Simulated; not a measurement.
# K2Mn2P2, PBE: a self-consistent calculation at fixed positions

Program: an electronic-structure code (development build), plane waves with its own PAW datasets. The cell is a crystal's, with a point defect. It was generated, and needn't be a real material.

## Input

Lengths are in Å, energies in eV and positions fractional. Keys for the starting density, mixing and convergence are left out.

```yaml
crystal:
  lattice:
    - [4.145124, -0.006756, 0.003701]
    - [-0.006756, 4.133732, -0.004621]
    - [0.006657, -0.008311, 7.438483]
  atoms:
    - { symbol: K, position: [0.975303, 0.481566, 0.633656] }
    - { symbol: K, position: [0.500633, 0.001716, 0.365975] }
    - { symbol: Mn, position: [0.00086, 0.493838, 0.194354] }
    - { symbol: P, position: [0.490573, 0.008022, 0.814597] }
    - { symbol: Mn, position: [0.011683, 0.028626, 0.000227] }
    - { symbol: P, position: [0.481525, 0.505483, 0.99651] }
kpoints:
  mp_grid: { grid: [4, 4, 3], shift: [0.5, 0.5, 0.5] }
magnetization:
  spin_polarized: false
scf:
  occupations: { method: fermi_dirac }
  lower_state_search: "off"
hamiltonian:
  pseudopotentials: { kind: paw }
  xc: pbe
basis:
  ecutwfc: 420
```

## Result

- Free energy: -12381.3678 eV per cell, -2063.5613 eV per atom (its zero depends on the PAW datasets)
- Energy extrapolated to zero smearing: -12381.2099 eV per cell
- Valence electrons: 58
- k-points at the start of the run: 24
- Spin: not polarised

Electrons near each atom are the smooth valence density's integral over a sphere (radii in Å: K 1.40, Mn 1.40, P 1.39). The spheres may overlap, only waves up to 11 Å⁻¹ are summed, and the values aren't ionic charges.

| Atom | Electrons |
|---|---|
| K 1 | 7.92 |
| K 2 | 7.94 |
| Mn 3 | 14.37 |
| P 4 | 4.53 |
| Mn 5 | 14.40 |
| P 6 | 4.43 |

Long-wave Fourier components of the smooth valence density, as its integral over the cell times exp(-iG·r), in electrons:

| h k l | d, Å | Re | Im |
|---|---|---|---|
| 0 0 1 | 7.439 | 14.2 | -9.25 |
| 1 0 0 | 4.145 | 18.5 | -0.48 |
| 0 1 0 | 4.134 | -0.10 | -3.53 |
| 0 0 2 | 3.719 | 1.98 | -5.62 |
| 1 0 1 | 3.624 | 11.6 | -6.37 |
| 1 0 -1 | 3.618 | 12.7 | 2.71 |
| 0 1 -1 | 3.617 | 5.72 | -6.03 |
| 0 1 1 | 3.610 | 6.00 | 2.67 |
| 1 -1 0 | 2.932 | -9.95 | 1.39 |
| 1 1 0 | 2.922 | -10.0 | -4.07 |
| 1 0 2 | 2.771 | 2.68 | -17.6 |
| 0 1 -2 | 2.768 | 15.4 | -17.8 |
| 1 0 -2 | 2.766 | 1.23 | 15.9 |
| 0 1 2 | 2.762 | 14.0 | 15.2 |

This state isn't known to be the ground state.
